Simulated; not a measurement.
# Cs2Ta2Zn2Te6, PBEsol: a self-consistent calculation at fixed positions

Program: an electronic-structure code (development build), plane waves with its own PAW datasets. The cell is a known structure type with other elements put in, then strained and with its atoms displaced. It was generated, and needn't be a real material.

## Input

Lengths are in Å, energies in eV and positions fractional. Keys for the starting density, mixing and convergence are left out.

```yaml
crystal:
  lattice:
    - [4.420067, 0.05488, 0.030563]
    - [2.107737, -8.119319, -0.05466]
    - [-0.081127, -0.099599, -11.536869]
  atoms:
    - { symbol: Cs, position: [0.759469, 0.507567, 0.748803] }
    - { symbol: Cs, position: [0.256661, 0.486107, 0.256365] }
    - { symbol: Ta, position: [0.989251, 0.006558, 0.001849] }
    - { symbol: Ta, position: [0.98646, 0.011998, 0.505278] }
    - { symbol: Zn, position: [0.446706, 0.080317, 0.754966] }
    - { symbol: Zn, position: [0.537939, 0.911794, 0.248173] }
    - { symbol: Te, position: [0.37301, 0.249698, 0.940662] }
    - { symbol: Te, position: [0.60261, 0.744888, 0.439754] }
    - { symbol: Te, position: [0.62938, 0.739229, 0.056798] }
    - { symbol: Te, position: [0.365923, 0.240226, 0.556522] }
    - { symbol: Te, position: [0.054924, 0.883947, 0.757053] }
    - { symbol: Te, position: [0.959332, 0.122906, 0.253883] }
kpoints:
  mp_grid: { grid: [4, 3, 2], shift: [0.5, 0.0, 0.5] }
magnetization:
  spin_polarized: false
scf:
  occupations: { method: fermi_dirac, width: 0.0518 }
  lower_state_search: "off"
hamiltonian:
  pseudopotentials: { kind: paw }
  xc: pbesol
basis:
  ecutwfc: 420
```

## Result

- Free energy: -78757.4843 eV per cell, -6563.1237 eV per atom (its zero depends on the PAW datasets)
- Energy extrapolated to zero smearing: -78757.4160 eV per cell
- Valence electrons: 164
- k-points at the start of the run: 12
- Spin: not polarised

Electrons near each atom are the smooth valence density's integral over a sphere (radii in Å: Cs 1.40, Ta 1.40, Zn 1.40, Te 1.40). The spheres may overlap, only waves up to 11 Å⁻¹ are summed, and the values aren't ionic charges.

| Atom | Electrons |
|---|---|
| Cs 1 | 6.68 |
| Cs 2 | 6.69 |
| Ta 3 | 10.74 |
| Ta 4 | 10.77 |
| Zn 5 | 11.26 |
| Zn 6 | 11.19 |
| Te 7 | 14.14 |
| Te 8 | 14.12 |
| Te 9 | 14.10 |
| Te 10 | 14.16 |
| Te 11 | 14.14 |
| Te 12 | 14.12 |

Long-wave Fourier components of the smooth valence density, as its integral over the cell times exp(-iG·r), in electrons:

| h k l | d, Å | Re | Im |
|---|---|---|---|
| 0 0 1 | 11.535 | 0.44 | 0.12 |
| 0 1 0 | 8.144 | 48.7 | -1.60 |
| 0 1 1 | 6.707 | 10.9 | 2.82 |
| 0 1 -1 | 6.600 | -11.4 | -0.62 |
| 0 0 2 | 5.767 | 0.32 | 2.58 |
| 0 1 2 | 4.745 | -6.26 | -0.80 |
| 0 1 -2 | 4.670 | -6.44 | -1.23 |
| 1 0 0 | 4.292 | -12.3 | -2.20 |
| 1 1 0 | 4.238 | -13.5 | -5.35 |
| 0 2 0 | 4.072 | -9.31 | -5.09 |
| 1 0 -1 | 4.046 | -13.8 | 0.29 |
| 1 0 1 | 3.999 | 15.2 | 2.68 |
| 1 1 -1 | 3.989 | 16.8 | 2.74 |
| 1 1 1 | 3.967 | -17.8 | 1.23 |

This state isn't known to be the ground state.
